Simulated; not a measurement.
# FeSnPd2Se4, r2SCAN: a self-consistent calculation at fixed positions

Program: an electronic-structure code (development build), plane waves with its own PAW datasets. The cell is a slab in vacuum. It was generated, and needn't be a real material.

## Input

Lengths are in Å, energies in eV and positions fractional. Keys for the starting density, mixing and convergence are left out.

```yaml
crystal:
  lattice:
    - [5.781614, 0.0, 0.0]
    - [2.814307, 6.37488, 0.0]
    - [0.0, 0.0, 16.840685]
  atoms:
    - { symbol: Fe, position: [0.943824, 0.116617, 0.097987] }
    - { symbol: Sn, position: [0.341461, 0.309582, 0.253686] }
    - { symbol: Pd, position: [0.638113, 0.711943, 0.175184] }
    - { symbol: Pd, position: [0.237698, 0.521916, 0.022156] }
    - { symbol: Se, position: [0.238627, 0.993186, 0.212818] }
    - { symbol: Se, position: [0.932957, 0.620998, 0.291598] }
    - { symbol: Se, position: [0.841464, 0.817134, 0.065547] }
    - { symbol: Se, position: [0.5452, 0.429946, 0.13174] }
kpoints:
  mp_grid: { grid: [4, 3, 1], shift: [0.5, 0.5, 0.0] }
magnetization:
  spin_polarized: false
scf:
  occupations: { method: gaussian, width: 0.0892 }
  lower_state_search: "off"
hamiltonian:
  pseudopotentials: { kind: paw }
  xc: r2scan
basis:
  ecutwfc: 500
```

## Result

- Free energy: -46404.3775 eV per cell, -5800.5472 eV per atom (its zero depends on the PAW datasets)
- Energy extrapolated to zero smearing: -46404.3612 eV per cell
- Valence electrons: 130
- k-points at the start of the run: 6
- Spin: not polarised

Electrons near each atom are the smooth valence density's integral over a sphere (radii in Å: Fe 1.40, Sn 1.40, Pd 1.40, Se 1.40). The spheres may overlap, only waves up to 11 Å⁻¹ are summed, and the values aren't ionic charges.

| Atom | Electrons |
|---|---|
| Fe 1 | 15.20 |
| Sn 2 | 12.17 |
| Pd 3 | 17.38 |
| Pd 4 | 17.11 |
| Se 5 | 15.02 |
| Se 6 | 14.93 |
| Se 7 | 14.98 |
| Se 8 | 15.16 |

Long-wave Fourier components of the smooth valence density, as its integral over the cell times exp(-iG·r), in electrons:

| h k l | d, Å | Re | Im |
|---|---|---|---|
| 0 0 1 | 16.841 | 62.7 | -89.6 |
| 0 0 2 | 8.420 | -19.1 | -57.4 |
| 0 1 0 | 6.375 | -16.5 | 14.8 |
| 0 1 1 | 5.962 | 2.69 | 14.0 |
| 0 1 -1 | 5.962 | -14.3 | 0.05 |
| 0 0 3 | 5.614 | -9.85 | -7.31 |
| 1 0 0 | 5.289 | 6.29 | -0.77 |
| 1 1 0 | 5.242 | -6.94 | 11.6 |
| 0 1 2 | 5.083 | -0.54 | -4.93 |
| 0 1 -2 | 5.083 | -6.72 | 6.70 |
| 1 0 1 | 5.046 | 3.64 | 3.49 |
| 1 0 -1 | 5.046 | 1.05 | 2.29 |
| 1 1 1 | 5.005 | 8.16 | 23.5 |
| 1 1 -1 | 5.005 | 19.0 | 2.02 |

This state isn't known to be the ground state.
